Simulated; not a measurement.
# PdIn2Cl6, PBE: a self-consistent calculation at fixed positions

Program: an electronic-structure code (development build), plane waves with its own PAW datasets. The cell is a known structure type with other elements put in, at an estimated volume. It was generated, and needn't be a real material.

## Input

Lengths are in Å, energies in eV and positions fractional. Keys for the starting density, mixing and convergence are left out.

```yaml
crystal:
  lattice:
    - [0.0, 4.758557, 4.758557]
    - [4.758557, 0.0, 4.758557]
    - [4.758557, 4.758557, 0.0]
  atoms:
    - { symbol: Pd, position: [0.0, 0.0, 0.0] }
    - { symbol: In, position: [0.25, 0.25, 0.25] }
    - { symbol: In, position: [0.75, 0.75, 0.75] }
    - { symbol: Cl, position: [0.76, 0.24, 0.24] }
    - { symbol: Cl, position: [0.24, 0.76, 0.24] }
    - { symbol: Cl, position: [0.24, 0.76, 0.76] }
    - { symbol: Cl, position: [0.76, 0.24, 0.76] }
    - { symbol: Cl, position: [0.24, 0.24, 0.76] }
    - { symbol: Cl, position: [0.76, 0.76, 0.24] }
kpoints:
  mp_grid: { grid: [4, 4, 4], shift: [0.0, 0.0, 0.0] }
magnetization:
  spin_polarized: false
scf:
  occupations: { method: fermi_dirac }
  lower_state_search: "off"
hamiltonian:
  pseudopotentials: { kind: paw }
  xc: pbe
basis:
  ecutwfc: 420
```

## Result

- Free energy: -24650.9106 eV per cell, -2738.9901 eV per atom (its zero depends on the PAW datasets)
- Energy extrapolated to zero smearing: -24650.8855 eV per cell
- Valence electrons: 86
- k-points at the start of the run: 8
- Spin: not polarised

Electrons near each atom are the smooth valence density's integral over a sphere (radii in Å: Pd 1.40, In 1.40, Cl 1.28). The spheres may overlap, only waves up to 11 Å⁻¹ are summed, and the values aren't ionic charges.

| Atom | Electrons |
|---|---|
| Pd 1 | 17.69 |
| In 2 | 11.20 |
| In 3 | 11.20 |
| Cl 4 | 6.21 |
| Cl 5 | 6.21 |
| Cl 6 | 6.21 |
| Cl 7 | 6.21 |
| Cl 8 | 6.21 |
| Cl 9 | 6.21 |

Long-wave Fourier components of the smooth valence density, as its integral over the cell times exp(-iG·r), in electrons:

| h k l | d, Å | Re | Im |
|---|---|---|---|
| 0 0 1 | 5.495 | 17.6 | 0.00 |
| 0 1 0 | 5.495 | 17.6 | 0.00 |
| 1 0 0 | 5.495 | 17.6 | 0.00 |
| 1 1 1 | 5.495 | 17.6 | 0.00 |
| 0 1 1 | 4.759 | 5.25 | 0.00 |
| 1 0 1 | 4.759 | 5.25 | 0.00 |
| 1 1 0 | 4.759 | 5.25 | 0.00 |
| 1 2 1 | 3.365 | 20.8 | 0.00 |
| 2 1 1 | 3.365 | 20.8 | 0.00 |
| 0 1 -1 | 3.365 | 20.8 | 0.00 |
| 1 0 -1 | 3.365 | 20.8 | 0.00 |
| 1 1 2 | 3.365 | 20.8 | 0.00 |
| 1 -1 0 | 3.365 | 20.8 | 0.00 |
| 0 1 2 | 2.869 | 10.7 | 0.00 |

This state isn't known to be the ground state.
